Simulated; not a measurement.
# CsMgCl3, a composed functional: a self-consistent calculation at fixed positions

Program: an electronic-structure code (development build), plane waves with its own PAW datasets. The cell is a known structure type with other elements put in, then strained and with its atoms displaced. It was generated, and needn't be a real material.

## Input

Lengths are in Å, energies in eV and positions fractional. Keys for the starting density, mixing and convergence are left out.

```yaml
crystal:
  lattice:
    - [5.394305, -0.049851, 0.04503]
    - [-0.049851, 5.597124, 0.048089]
    - [0.04528, 0.048355, 5.309552]
  atoms:
    - { symbol: Cs, position: [0.025033, 0.022399, 0.998862] }
    - { symbol: Mg, position: [0.450048, 0.498313, 0.510648] }
    - { symbol: Cl, position: [0.524265, 0.482051, 0.950422] }
    - { symbol: Cl, position: [0.991293, 0.483614, 0.508843] }
    - { symbol: Cl, position: [0.473175, 0.023365, 0.512563] }
kpoints:
  mp_grid: { grid: [2, 2, 2], shift: [0, 0, 0] }
magnetization:
  spin_polarized: false
scf:
  occupations: { method: fermi_dirac, width: 0.0412 }
hamiltonian:
  pseudopotentials: { kind: paw }
  xc: { exchange: pbesol, correlation: pbesol, exx: { coeff: 0.309 } }
basis:
  ecutwfc: 420
```

## Result

The hybrid ran on the mesh above. Its free energy and density were then corrected to a 4×3×4 mesh, by adding the change that a PBEsol run showed between the two meshes.

- Free energy: -10752.2095 eV per cell, -2150.4419 eV per atom (its zero depends on the PAW datasets)
- Valence electrons: 40
- k-points at the start of the run: 8
- Spin: not polarised

Electrons near each atom are the smooth valence density's integral over a sphere (radii in Å: Cs 1.40, Mg 1.40, Cl 1.28). The spheres may overlap, only waves up to 11 Å⁻¹ are summed, and the values aren't ionic charges.

| Atom | Electrons |
|---|---|
| Cs 1 | 6.67 |
| Mg 2 | 8.70 |
| Cl 3 | 6.24 |
| Cl 4 | 6.22 |
| Cl 5 | 6.21 |

Long-wave Fourier components of the smooth valence density, as its integral over the cell times exp(-iG·r), in electrons:

| h k l | d, Å | Re | Im |
|---|---|---|---|
| 0 1 0 | 5.596 | -8.13 | -3.14 |
| 1 0 0 | 5.393 | -7.59 | -3.38 |
| 0 0 1 | 5.308 | -8.31 | 3.22 |
| 1 -1 0 | 3.919 | 7.14 | -0.26 |
| 0 1 1 | 3.886 | 7.85 | -1.74 |
| 1 1 0 | 3.848 | 6.78 | 0.19 |
| 0 1 -1 | 3.817 | 7.29 | 2.03 |
| 1 0 1 | 3.816 | 7.07 | 0.85 |
| 1 0 -1 | 3.751 | 7.01 | 4.92 |
| 1 -1 -1 | 3.153 | 7.14 | -3.33 |
| 1 -1 1 | 3.153 | 7.60 | -0.96 |
| 1 1 1 | 3.152 | 7.48 | -1.57 |
| 1 1 -1 | 3.080 | 7.19 | -3.91 |
| 0 2 0 | 2.798 | 18.5 | -0.12 |

This state isn't known to be the ground state.
